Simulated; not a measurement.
# Cd3Ta, PBE: a self-consistent calculation at fixed positions

Program: an electronic-structure code (development build), plane waves with its own PAW datasets. The cell is a known structure type with other elements put in, at an estimated volume. It was generated, and needn't be a real material.

## Input

Lengths are in Å, energies in eV and positions fractional. Keys for the starting density, mixing and convergence are left out.

```yaml
crystal:
  lattice:
    - [4.216125, 0.0, 0.0]
    - [0.0, 4.216125, 0.0]
    - [0.0, 0.0, 4.216125]
  atoms:
    - { symbol: Cd, position: [0.0, 0.5, 0.5] }
    - { symbol: Cd, position: [0.5, 0.0, 0.5] }
    - { symbol: Cd, position: [0.5, 0.5, 0.0] }
    - { symbol: Ta, position: [0.0, 0.0, 0.0] }
kpoints:
  mp_grid: { grid: [4, 4, 4], shift: [0.5, 0.5, 0.5] }
magnetization:
  spin_polarized: false
scf:
  occupations: { method: gaussian, width: 0.0156 }
  lower_state_search: "off"
hamiltonian:
  pseudopotentials: { kind: paw }
  xc: pbe
basis:
  ecutwfc: 420
```

## Result

- Free energy: -34694.3646 eV per cell, -8673.5911 eV per atom (its zero depends on the PAW datasets)
- Energy extrapolated to zero smearing: -34694.3646 eV per cell
- Valence electrons: 73
- k-points at the start of the run: 4
- Spin: not polarised

Electrons near each atom are the smooth valence density's integral over a sphere (radii in Å: Cd 1.40, Ta 1.40). The spheres may overlap, only waves up to 11 Å⁻¹ are summed, and the values aren't ionic charges.

| Atom | Electrons |
|---|---|
| Cd 1 | 18.96 |
| Cd 2 | 18.96 |
| Cd 3 | 18.96 |
| Ta 4 | 10.99 |

Long-wave Fourier components of the smooth valence density, as its integral over the cell times exp(-iG·r), in electrons:

| h k l | d, Å | Re | Im |
|---|---|---|---|
| 0 0 1 | 4.216 | -7.15 | 0.00 |
| 0 1 0 | 4.216 | -7.15 | 0.00 |
| 1 0 0 | 4.216 | -7.15 | 0.00 |
| 0 1 1 | 2.981 | -7.00 | 0.00 |
| 0 1 -1 | 2.981 | -7.00 | 0.00 |
| 1 0 1 | 2.981 | -7.00 | 0.00 |
| 1 0 -1 | 2.981 | -7.00 | 0.00 |
| 1 1 0 | 2.981 | -7.00 | 0.00 |
| 1 -1 0 | 2.981 | -7.00 | 0.00 |
| 1 1 1 | 2.434 | 38.9 | 0.00 |
| 1 1 -1 | 2.434 | 38.9 | 0.00 |
| 1 -1 1 | 2.434 | 38.9 | 0.00 |
| 1 -1 -1 | 2.434 | 38.9 | 0.00 |
| 0 0 2 | 2.108 | 33.2 | 0.00 |

This state isn't known to be the ground state.
